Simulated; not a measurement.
# GdO2Rb, a composed functional: a self-consistent calculation at fixed positions

Program: an electronic-structure code (development build), plane waves with its own PAW datasets. The cell is strained, with displaced atoms. It was generated, and needn't be a real material.

## Input

Lengths are in Å, energies in eV and positions fractional. Keys for the starting density, mixing and convergence are left out.

```yaml
crystal:
  lattice:
    - [3.681197, -0.000575, -0.121735]
    - [-1.841096, 3.163913, 0.024472]
    - [-2.064701, 0.977522, 6.783451]
  atoms:
    - { symbol: Gd, position: [0.517425, 0.521765, 0.505073], spin: 7.0 }
    - { symbol: O, position: [0.21157, 0.758911, 0.662448] }
    - { symbol: O, position: [0.800804, 0.217304, 0.336397] }
    - { symbol: Rb, position: [0.984097, 0.989709, 0.999849] }
kpoints:
  mp_grid: { grid: [4, 4, 2], shift: [0, 0, 0] }
magnetization:
  spin_polarized: true
scf:
  occupations: { method: methfessel_paxton, width: 0.1407 }
hamiltonian:
  pseudopotentials: { kind: paw }
  xc: { preset: r2scan0, exx: 0.329 }
basis:
  ecutwfc: 500
```

## Result

The hybrid ran on the mesh above. Its free energy and density were then corrected to a 6×6×3 mesh, by adding the change that an r2SCAN run showed between the two meshes.

- Free energy: -13763.2115 eV per cell, -3440.8029 eV per atom (its zero depends on the PAW datasets)
- Valence electrons: 39
- k-points at the start of the run: 20
- Spin: collinear
- Total spin moment of the cell: about 7.0 μB

Electrons near each atom are the smooth valence density's integral over a sphere (radii in Å: Gd 1.40, O 0.95, Rb 1.40). The spheres may overlap, only waves up to 11 Å⁻¹ are summed, and the values aren't ionic charges. The spin moments are the program's own, from other spheres that don't overlap.

| Atom | Electrons | Spin moment, μB |
|---|---|---|
| Gd 1 | 15.67 | 6.89 |
| O 2 | 5.71 | -0.03 |
| O 3 | 5.69 | -0.03 |
| Rb 4 | 7.47 | 0.00 |

Long-wave Fourier components of the smooth valence density, as its integral over the cell times exp(-iG·r), in electrons:

| h k l | d, Å | Re | Im |
|---|---|---|---|
| 0 0 1 | 6.722 | -14.4 | 0.46 |
| 0 0 2 | 3.361 | 11.4 | -0.75 |
| 1 -1 -1 | 3.163 | -5.05 | -0.64 |
| 0 1 0 | 3.136 | -4.99 | 1.84 |
| 1 0 0 | 3.104 | -3.62 | 1.49 |
| 1 0 -1 | 3.091 | 5.74 | -0.01 |
| 0 1 1 | 2.998 | 5.92 | -2.14 |
| 1 -1 0 | 2.994 | 6.07 | 1.40 |
| 1 -1 -2 | 2.747 | 20.1 | 0.17 |
| 0 1 -1 | 2.708 | 19.8 | -0.27 |
| 1 0 1 | 2.607 | 18.1 | -1.14 |
| 1 0 -2 | 2.583 | 0.17 | 0.46 |
| 0 1 2 | 2.462 | 0.95 | 2.45 |
| 1 -1 1 | 2.443 | 0.72 | -0.55 |

This state isn't known to be the ground state.
